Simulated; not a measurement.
# AmO2, LDA +U with spin-orbit coupling: a self-consistent calculation at fixed positions

Program: an electronic-structure code (development build), plane waves with its own PAW datasets. The cell is a known structure type with other elements put in, at an estimated volume, with no exact symmetry. It was generated, and needn't be a real material.

## Input

Lengths are in Å, energies in eV and positions fractional. Keys for the starting density, mixing and convergence are left out.

```yaml
crystal:
  lattice:
    - [0.0, 2.69066449, 2.69066449]
    - [2.69066449, 0.0, 2.69066449]
    - [2.69066449, 2.69066449, 0.0]
  atoms:
    - { symbol: Am, position: [0.001514138, 0.007370166, 0.004343384] }
    - { symbol: O, position: [0.2413942, 0.252667356, 0.229762321] }
    - { symbol: O, position: [0.72944155, 0.758241358, 0.794872114] }
kpoints:
  mp_grid: { grid: [6, 6, 6], shift: [0.0, 0.0, 0.0] }
magnetization:
  noncollinear: true
  spin_orbit: true
scf:
  occupations: { method: gaussian, width: 0.0136 }
hamiltonian:
  pseudopotentials: { kind: paw_fr }
  xc: lda
  hubbard:
    projectors: all-electron-ortho-atomic
    sites: [{ species: Am, l: f, u_eff: 6.72 }]
basis:
  ecutwfc: 420
```

## Result

- Free energy: -16422.0535 eV per cell, -5474.0178 eV per atom (its zero depends on the PAW datasets)
- Energy extrapolated to zero smearing: -16422.0533 eV per cell
- Valence electrons: 29
- k-points at the start of the run: 112
- Spin: spinor wavefunctions, with every site's spin moment under 0.01 μB

Electrons near each atom are the smooth valence density's integral over a sphere (radii in Å: Am 1.40, O 0.95). The spheres may overlap, only waves up to 11 Å⁻¹ are summed, and the values aren't ionic charges.

| Atom | Electrons |
|---|---|
| Am 1 | 14.39 |
| O 2 | 5.69 |
| O 3 | 5.69 |

Eigenvalues of the Hubbard occupation matrices (spin and orbital together):

- Am 1 5f: 0.02 0.02 0.02 0.02 0.03 0.03 0.05 0.05 0.83 0.83 0.98 0.98 0.99 0.99

Long-wave Fourier components of the smooth valence density, as the integral over the cell of the density times exp(-iG·r), in electrons:

| h k l | d, Å | Re | Im |
|---|---|---|---|
| 0 0 1 | 3.107 | 10.7 | -0.39 |
| 0 1 0 | 3.107 | 9.02 | -0.41 |
| 1 0 0 | 3.107 | 8.52 | -0.11 |
| 1 1 1 | 3.107 | 7.15 | -0.70 |
| 0 1 1 | 2.691 | -0.65 | 0.36 |
| 1 0 1 | 2.691 | -0.77 | -0.39 |
| 1 1 0 | 2.691 | -0.88 | -0.90 |
| 1 2 1 | 1.903 | 9.54 | -0.82 |
| 2 1 1 | 1.903 | 9.60 | 0.03 |
| 0 1 -1 | 1.903 | 9.56 | 0.16 |
| 1 0 -1 | 1.903 | 9.42 | 0.99 |
| 1 1 2 | 1.903 | 9.23 | -0.95 |
| 1 -1 0 | 1.903 | 9.62 | 0.85 |
| 0 1 2 | 1.623 | 0.94 | 0.06 |

A later search on this cell and these settings reached a lower state, so the state above isn't the ground state. An open f shell has many self-consistent states, and a run often ends in a higher one.
